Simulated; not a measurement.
# ErInAg2, a composed functional: a self-consistent calculation at fixed positions

Program: an electronic-structure code (development build), plane waves with its own PAW datasets. The cell is a known structure type with other elements put in, at an estimated volume. It was generated, and needn't be a real material.

## Input

Lengths are in Å, energies in eV and positions fractional. Keys for the starting density, mixing and convergence are left out.

```yaml
crystal:
  lattice:
    - [0.0, 3.469146, 3.469146]
    - [3.469146, 0.0, 3.469146]
    - [3.469146, 3.469146, 0.0]
  atoms:
    - { symbol: Er, position: [0.5, 0.5, 0.5] }
    - { symbol: In, position: [0.0, 0.0, 0.0] }
    - { symbol: Ag, position: [0.25, 0.25, 0.25] }
    - { symbol: Ag, position: [0.75, 0.75, 0.75] }
kpoints:
  mp_grid: { grid: [5, 5, 5], shift: [0.0, 0.0, 0.0] }
magnetization:
  spin_polarized: false
scf:
  occupations: { method: fermi_dirac, width: 0.0392 }
  lower_state_search: "off"
hamiltonian:
  pseudopotentials: { kind: paw }
  xc: { exchange: b88, correlation: vwn5 }
basis:
  ecutwfc: 420
```

## Result

- Free energy: -33197.7708 eV per cell, -8299.4427 eV per atom (its zero depends on the PAW datasets)
- Energy extrapolated to zero smearing: -33197.6972 eV per cell
- Valence electrons: 73
- k-points at the start of the run: 10
- Spin: not polarised

Electrons near each atom are the smooth valence density's integral over a sphere (radii in Å: Er 1.40, In 1.40, Ag 1.40). The spheres may overlap, only waves up to 11 Å⁻¹ are summed, and the values aren't ionic charges.

| Atom | Electrons |
|---|---|
| Er 1 | 20.10 |
| In 2 | 11.54 |
| Ag 3 | 18.18 |
| Ag 4 | 18.18 |

Long-wave Fourier components of the smooth valence density, as its integral over the cell times exp(-iG·r), in electrons:

| h k l | d, Å | Re | Im |
|---|---|---|---|
| 0 0 1 | 4.006 | -7.64 | 0.00 |
| 0 1 0 | 4.006 | -7.64 | 0.00 |
| 1 0 0 | 4.006 | -7.64 | 0.00 |
| 1 1 1 | 4.006 | -7.64 | 0.00 |
| 0 1 1 | 3.469 | -3.44 | 0.00 |
| 1 0 1 | 3.469 | -3.44 | 0.00 |
| 1 1 0 | 3.469 | -3.44 | 0.00 |
| 1 2 1 | 2.453 | 40.0 | 0.00 |
| 2 1 1 | 2.453 | 40.0 | 0.00 |
| 0 1 -1 | 2.453 | 40.0 | 0.00 |
| 1 0 -1 | 2.453 | 40.0 | 0.00 |
| 1 1 2 | 2.453 | 40.0 | 0.00 |
| 1 -1 0 | 2.453 | 40.0 | 0.00 |
| 0 1 2 | 2.092 | -5.83 | 0.00 |

This state isn't known to be the ground state.
